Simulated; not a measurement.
# Na16Cl15, PBE: a self-consistent calculation at fixed positions

Program: an electronic-structure code (development build), plane waves with its own PAW datasets. The cell is a crystal's, with a point defect. It was generated, and needn't be a real material.

## Input

Lengths are in Å, energies in eV and positions fractional. Keys for the starting density, mixing and convergence are left out.

```yaml
crystal:
  lattice:
    - [-5.61576162, 5.61576162, 5.61576162]
    - [5.61576162, -5.61576162, 5.61576162]
    - [5.61576162, 5.61576162, -5.61576162]
  atoms:
    - { symbol: Na, position: [0.0, 0.0, 0.0], spin: 0.1667 }
    - { symbol: Na, position: [0.0, 0.25, 0.75], spin: 0.1667 }
    - { symbol: Na, position: [0.0, 0.5, 0.5] }
    - { symbol: Na, position: [0.0, 0.75, 0.25] }
    - { symbol: Na, position: [0.25, 0.0, 0.75], spin: 0.1667 }
    - { symbol: Na, position: [0.25, 0.25, 0.5] }
    - { symbol: Na, position: [0.25, 0.5, 0.25], spin: 0.1667 }
    - { symbol: Na, position: [0.25, 0.75, 0.0] }
    - { symbol: Na, position: [0.5, 0.0, 0.5] }
    - { symbol: Na, position: [0.5, 0.25, 0.25], spin: 0.1667 }
    - { symbol: Na, position: [0.5, 0.5, 0.0], spin: 0.1667 }
    - { symbol: Na, position: [0.5, 0.75, 0.75] }
    - { symbol: Na, position: [0.75, 0.0, 0.25] }
    - { symbol: Na, position: [0.75, 0.25, 0.0] }
    - { symbol: Na, position: [0.75, 0.5, 0.75] }
    - { symbol: Na, position: [0.75, 0.75, 0.5] }
    - { symbol: Cl, position: [0.5, 0.5, 0.5] }
    - { symbol: Cl, position: [0.5, 0.75, 0.25] }
    - { symbol: Cl, position: [0.5, 0.0, 0.0] }
    - { symbol: Cl, position: [0.5, 0.25, 0.75] }
    - { symbol: Cl, position: [0.75, 0.5, 0.25] }
    - { symbol: Cl, position: [0.75, 0.75, 0.0] }
    - { symbol: Cl, position: [0.75, 0.0, 0.75] }
    - { symbol: Cl, position: [0.75, 0.25, 0.5] }
    - { symbol: Cl, position: [0.0, 0.5, 0.0] }
    - { symbol: Cl, position: [0.0, 0.75, 0.75] }
    - { symbol: Cl, position: [0.0, 0.0, 0.5] }
    - { symbol: Cl, position: [0.0, 0.25, 0.25] }
    - { symbol: Cl, position: [0.25, 0.5, 0.75] }
    - { symbol: Cl, position: [0.25, 0.75, 0.5] }
    - { symbol: Cl, position: [0.25, 0.0, 0.25] }
kpoints:
  mp_grid: { grid: [3, 3, 3], shift: [0.0, 0.0, 0.0] }
magnetization:
  spin_polarized: true
scf:
  occupations: { method: fermi_dirac }
hamiltonian:
  pseudopotentials: { kind: paw }
  xc: pbe
basis:
  ecutwfc: 420
```

## Result

- Free energy: -40028.8801 eV per cell, -1291.2542 eV per atom (its zero depends on the PAW datasets)
- Energy extrapolated to zero smearing: -40028.8712 eV per cell
- Valence electrons: 249
- k-points at the start of the run: 4
- Spin: collinear

Electrons near each atom are the smooth valence density's integral over a sphere (radii in Å: Na 1.40, Cl 1.28). The spheres may overlap, only waves up to 11 Å⁻¹ are summed, and the values aren't ionic charges. The spin moments are the program's own, from other spheres that don't overlap.

| Atom | Electrons | Spin moment, μB |
|---|---|---|
| Na 1 | 8.25 | 0.02 |
| Na 2 | 8.25 | 0.02 |
| Na 3 | 8.27 | 0.00 |
| Na 4 | 8.27 | 0.00 |
| Na 5 | 8.25 | 0.02 |
| Na 6 | 8.27 | 0.00 |
| Na 7 | 8.25 | 0.02 |
| Na 8 | 8.27 | 0.00 |
| Na 9 | 8.27 | 0.00 |
| Na 10 | 8.25 | 0.02 |
| Na 11 | 8.25 | 0.02 |
| Na 12 | 8.27 | 0.00 |
| Na 13 | 8.27 | 0.00 |
| Na 14 | 8.27 | 0.00 |
| Na 15 | 8.27 | 0.00 |
| Na 16 | 8.27 | 0.00 |
| Cl 17 | 6.25 | 0.01 |
| Cl 18 | 6.25 | 0.01 |
| Cl 19 | 6.25 | 0.01 |
| Cl 20 | 6.25 | 0.01 |
| Cl 21 | 6.25 | 0.01 |
| Cl 22 | 6.25 | 0.00 |
| Cl 23 | 6.25 | 0.01 |
| Cl 24 | 6.25 | 0.00 |
| Cl 25 | 6.25 | 0.01 |
| Cl 26 | 6.25 | 0.01 |
| Cl 27 | 6.25 | 0.01 |
| Cl 28 | 6.25 | 0.01 |
| Cl 29 | 6.25 | 0.01 |
| Cl 30 | 6.25 | 0.00 |
| Cl 31 | 6.25 | 0.01 |

Long-wave Fourier components of the smooth valence density, as its integral over the cell times exp(-iG·r), in electrons:

| h k l | d, Å | Re | Im |
|---|---|---|---|
| 0 0 1 | 7.942 | -6.37 | 0.00 |
| 0 1 0 | 7.942 | 0.00 | 6.37 |
| 0 1 -1 | 7.942 | 0.00 | 6.37 |
| 1 0 0 | 7.942 | 0.00 | 6.37 |
| 1 0 -1 | 7.942 | 0.00 | 6.37 |
| 1 -1 0 | 7.942 | -6.37 | 0.00 |
| 1 1 -1 | 5.616 | 5.79 | 0.00 |
| 1 -1 1 | 5.616 | -5.79 | 0.00 |
| 1 -1 -1 | 5.616 | -5.79 | 0.00 |
| 0 1 1 | 4.585 | 0.00 | 5.25 |
| 0 1 -2 | 4.585 | 0.00 | 5.25 |
| 0 2 -1 | 4.585 | 5.25 | 0.00 |
| 1 0 1 | 4.585 | 0.00 | 5.25 |
| 1 0 -2 | 4.585 | 0.00 | 5.25 |

This state isn't known to be the ground state.
